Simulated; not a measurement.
# Sr3As3Na3, a composed functional: a self-consistent calculation at fixed positions

Program: an electronic-structure code (development build), plane waves with its own PAW datasets. The cell is a slab in vacuum. It was generated, and needn't be a real material.

## Input

Lengths are in Å, energies in eV and positions fractional. Keys for the starting density, mixing and convergence are left out.

```yaml
crystal:
  lattice:
    - [7.950574, 0.0, 0.0]
    - [4.237254, -6.999934, 0.0]
    - [0.0, 0.0, 13.618641]
  atoms:
    - { symbol: Sr, position: [0.422536, 0.56789, 0.097504] }
    - { symbol: Sr, position: [0.988135, 0.416572, 0.098715] }
    - { symbol: Sr, position: [0.597178, 0.965506, 0.081502] }
    - { symbol: As, position: [0.9644, 0.030004, 0.079496] }
    - { symbol: As, position: [0.354376, 0.336701, 0.253285] }
    - { symbol: As, position: [0.698569, 0.684908, 0.244415] }
    - { symbol: Na, position: [0.762786, 0.237311, 0.264154] }
    - { symbol: Na, position: [0.025643, 0.746251, 0.277867] }
    - { symbol: Na, position: [0.287173, 0.964405, 0.265053] }
kpoints:
  mp_grid: { grid: [3, 3, 1], shift: [0.0, 0.5, 0.0] }
magnetization:
  spin_polarized: false
scf:
  occupations: { method: fermi_dirac }
  lower_state_search: "off"
hamiltonian:
  pseudopotentials: { kind: paw }
  xc: { exchange: r2scan, correlation: pbe }
basis:
  ecutwfc: 500
```

## Result

- Free energy: -29725.6531 eV per cell, -3302.8503 eV per atom (its zero depends on the PAW datasets)
- Energy extrapolated to zero smearing: -29725.6449 eV per cell
- Valence electrons: 102
- k-points at the start of the run: 5
- Spin: not polarised

Electrons near each atom are the smooth valence density's integral over a sphere (radii in Å: Sr 1.40, As 1.40, Na 1.40). The spheres may overlap, only waves up to 11 Å⁻¹ are summed, and the values aren't ionic charges.

| Atom | Electrons |
|---|---|
| Sr 1 | 7.97 |
| Sr 2 | 8.01 |
| Sr 3 | 8.00 |
| As 4 | 13.87 |
| As 5 | 13.92 |
| As 6 | 14.02 |
| Na 7 | 8.24 |
| Na 8 | 8.22 |
| Na 9 | 8.21 |

Long-wave Fourier components of the smooth valence density, as its integral over the cell times exp(-iG·r), in electrons:

| h k l | d, Å | Re | Im |
|---|---|---|---|
| 0 0 1 | 13.619 | 33.7 | -78.6 |
| 1 1 0 | 7.024 | 1.60 | 3.15 |
| 0 1 0 | 7.000 | 2.84 | 1.04 |
| 0 0 2 | 6.809 | -35.1 | -29.2 |
| 1 0 0 | 6.801 | 1.77 | 5.68 |
| 1 1 1 | 6.242 | 9.03 | 1.28 |
| 1 1 -1 | 6.242 | 3.20 | -4.07 |
| 0 1 1 | 6.226 | 8.48 | 0.87 |
| 0 1 -1 | 6.226 | 5.01 | -3.91 |
| 1 0 1 | 6.085 | 8.98 | 7.51 |
| 1 0 -1 | 6.085 | 2.99 | 2.47 |
| 1 1 2 | 4.889 | 7.19 | -6.82 |
| 1 1 -2 | 4.889 | 13.0 | 1.71 |
| 0 1 2 | 4.881 | 8.93 | -6.24 |

This state isn't known to be the ground state.
